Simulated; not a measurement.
# Rb2PtCl6, r2SCAN: a self-consistent calculation at fixed positions

Program: an electronic-structure code (development build), plane waves with its own PAW datasets. The cell is strained, with displaced atoms. It was generated, and needn't be a real material.

## Input

Lengths are in Å, energies in eV and positions fractional. Keys for the starting density, mixing and convergence are left out.

```yaml
crystal:
  lattice:
    - [0.023732, 4.868038, 4.829761]
    - [5.011701, 0.016281, 4.837212]
    - [5.038514, 4.902302, -0.010532]
  atoms:
    - { symbol: Rb, position: [0.227665, 0.268177, 0.232966] }
    - { symbol: Rb, position: [0.733099, 0.740922, 0.764458] }
    - { symbol: Pt, position: [0.996083, 0.994503, 0.995228] }
    - { symbol: Cl, position: [0.743199, 0.246446, 0.23724] }
    - { symbol: Cl, position: [0.213134, 0.762265, 0.226106] }
    - { symbol: Cl, position: [0.251706, 0.761365, 0.757732] }
    - { symbol: Cl, position: [0.733916, 0.227439, 0.753273] }
    - { symbol: Cl, position: [0.229958, 0.255353, 0.767692] }
    - { symbol: Cl, position: [0.75889, 0.779744, 0.229975] }
kpoints:
  mp_grid: { grid: [3, 3, 3], shift: [0.0, 0.5, 0.5] }
magnetization:
  spin_polarized: false
scf:
  occupations: { method: fermi_dirac, width: 0.0926 }
  lower_state_search: "off"
hamiltonian:
  pseudopotentials: { kind: paw }
  xc: r2scan
basis:
  ecutwfc: 500
```

## Result

- Free energy: -25606.6482 eV per cell, -2845.1831 eV per atom (its zero depends on the PAW datasets)
- Energy extrapolated to zero smearing: -25606.6481 eV per cell
- Valence electrons: 78
- k-points at the start of the run: 14
- Spin: not polarised

Electrons near each atom are the smooth valence density's integral over a sphere (radii in Å: Rb 1.40, Pt 1.40, Cl 1.28). The spheres may overlap, only waves up to 11 Å⁻¹ are summed, and the values aren't ionic charges.

| Atom | Electrons |
|---|---|
| Rb 1 | 7.46 |
| Rb 2 | 7.46 |
| Pt 3 | 17.19 |
| Cl 4 | 6.18 |
| Cl 5 | 6.35 |
| Cl 6 | 6.22 |
| Cl 7 | 6.20 |
| Cl 8 | 6.23 |
| Cl 9 | 6.35 |

Long-wave Fourier components of the smooth valence density, as its integral over the cell times exp(-iG·r), in electrons:

| h k l | d, Å | Re | Im |
|---|---|---|---|
| 0 0 1 | 5.695 | 19.7 | 0.61 |
| 1 1 1 | 5.678 | 17.4 | 1.40 |
| 0 1 0 | 5.654 | 16.7 | 0.38 |
| 1 0 0 | 5.642 | 16.9 | 0.60 |
| 0 1 1 | 5.013 | 12.5 | 1.25 |
| 1 0 1 | 4.877 | 12.9 | -2.55 |
| 1 1 0 | 4.839 | 12.3 | 2.49 |
| 1 1 2 | 3.514 | 13.9 | -0.89 |
| 1 0 -1 | 3.482 | 13.4 | 1.67 |
| 1 2 1 | 3.481 | 13.2 | 6.27 |
| 1 -1 0 | 3.478 | 13.3 | 1.10 |
| 0 1 -1 | 3.441 | 13.4 | 0.61 |
| 2 1 1 | 3.429 | 13.6 | 0.54 |
| 0 1 2 | 3.015 | 10.1 | 0.97 |

This state isn't known to be the ground state.
